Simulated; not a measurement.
# Si4Ag4Sr2, a composed functional: a self-consistent calculation at fixed positions

Program: an electronic-structure code (development build), plane waves with its own PAW datasets. The cell is a slab in vacuum. It was generated, and needn't be a real material.

## Input

Lengths are in Å, energies in eV and positions fractional. Keys for the starting density, mixing and convergence are left out.

```yaml
crystal:
  lattice:
    - [6.200199, 0.0, 0.0]
    - [1.646782, 4.115335, 0.0]
    - [0.0, 0.0, 24.28588841]
  atoms:
    - { symbol: Si, position: [0.301385, 0.350638, 0.36760564] }
    - { symbol: Si, position: [0.594359, 0.208265, 0.54203111] }
    - { symbol: Si, position: [0.918465, 0.507047, 0.40409832] }
    - { symbol: Si, position: [0.228112, 0.406205, 0.58615982] }
    - { symbol: Ag, position: [0.562448, 0.668116, 0.34999749] }
    - { symbol: Ag, position: [0.80866, 0.584203, 0.51676618] }
    - { symbol: Ag, position: [0.681871, 0.159706, 0.4356271] }
    - { symbol: Ag, position: [0.005401, 0.004473, 0.60432786] }
    - { symbol: Sr, position: [0.282797, 0.849853, 0.47826779] }
    - { symbol: Sr, position: [0.568574, 0.750401, 0.65000251] }
kpoints:
  mp_grid: { grid: [3, 5, 1], shift: [0.5, 0.5, 0.0] }
magnetization:
  spin_polarized: false
scf:
  occupations: { method: fermi_dirac }
  lower_state_search: "off"
hamiltonian:
  pseudopotentials: { kind: paw }
  xc: { exchange: { slater: 0.26, pbe: 0.74 }, correlation: lyp }
efield:
  axis: 3
  dipole_correction: true
  amplitude: 0.125
basis:
  ecutwfc: 420
```

## Result

- Free energy: -39672.3769 eV per cell, -3967.2377 eV per atom (its zero depends on the PAW datasets)
- Energy extrapolated to zero smearing: -39672.2932 eV per cell
- Valence electrons: 112
- k-points at the start of the run: 8
- Spin: not polarised

Electrons near each atom are the smooth valence density's integral over a sphere (radii in Å: Si 1.40, Ag 1.40, Sr 1.40). The spheres may overlap, only waves up to 11 Å⁻¹ are summed, and the values aren't ionic charges.

| Atom | Electrons |
|---|---|
| Si 1 | 3.09 |
| Si 2 | 3.34 |
| Si 3 | 3.25 |
| Si 4 | 3.25 |
| Ag 5 | 18.05 |
| Ag 6 | 18.12 |
| Ag 7 | 18.13 |
| Ag 8 | 18.08 |
| Sr 9 | 8.04 |
| Sr 10 | 7.97 |

Long-wave Fourier components of the smooth valence density, as its integral over the cell times exp(-iG·r), in electrons:

| h k l | d, Å | Re | Im |
|---|---|---|---|
| 0 0 1 | 24.286 | -90.7 | -4.74 |
| 0 0 2 | 12.143 | 42.0 | 4.78 |
| 0 0 3 | 8.095 | 2.22 | -0.30 |
| 0 0 4 | 6.072 | -18.9 | -3.43 |
| 1 0 0 | 5.756 | -8.35 | 29.8 |
| 1 0 1 | 5.601 | 8.46 | -6.04 |
| 1 0 -1 | 5.601 | -3.93 | -45.3 |
| 1 0 2 | 5.202 | -0.14 | -12.2 |
| 1 0 -2 | 5.202 | 19.1 | 44.6 |
| 0 0 5 | 4.857 | 9.20 | 1.17 |
| 1 0 3 | 4.691 | -5.10 | 15.6 |
| 1 0 -3 | 4.691 | -23.0 | -30.3 |
| 1 0 4 | 4.177 | 0.46 | -5.61 |
| 1 0 -4 | 4.177 | 10.2 | 12.7 |

This state isn't known to be the ground state.
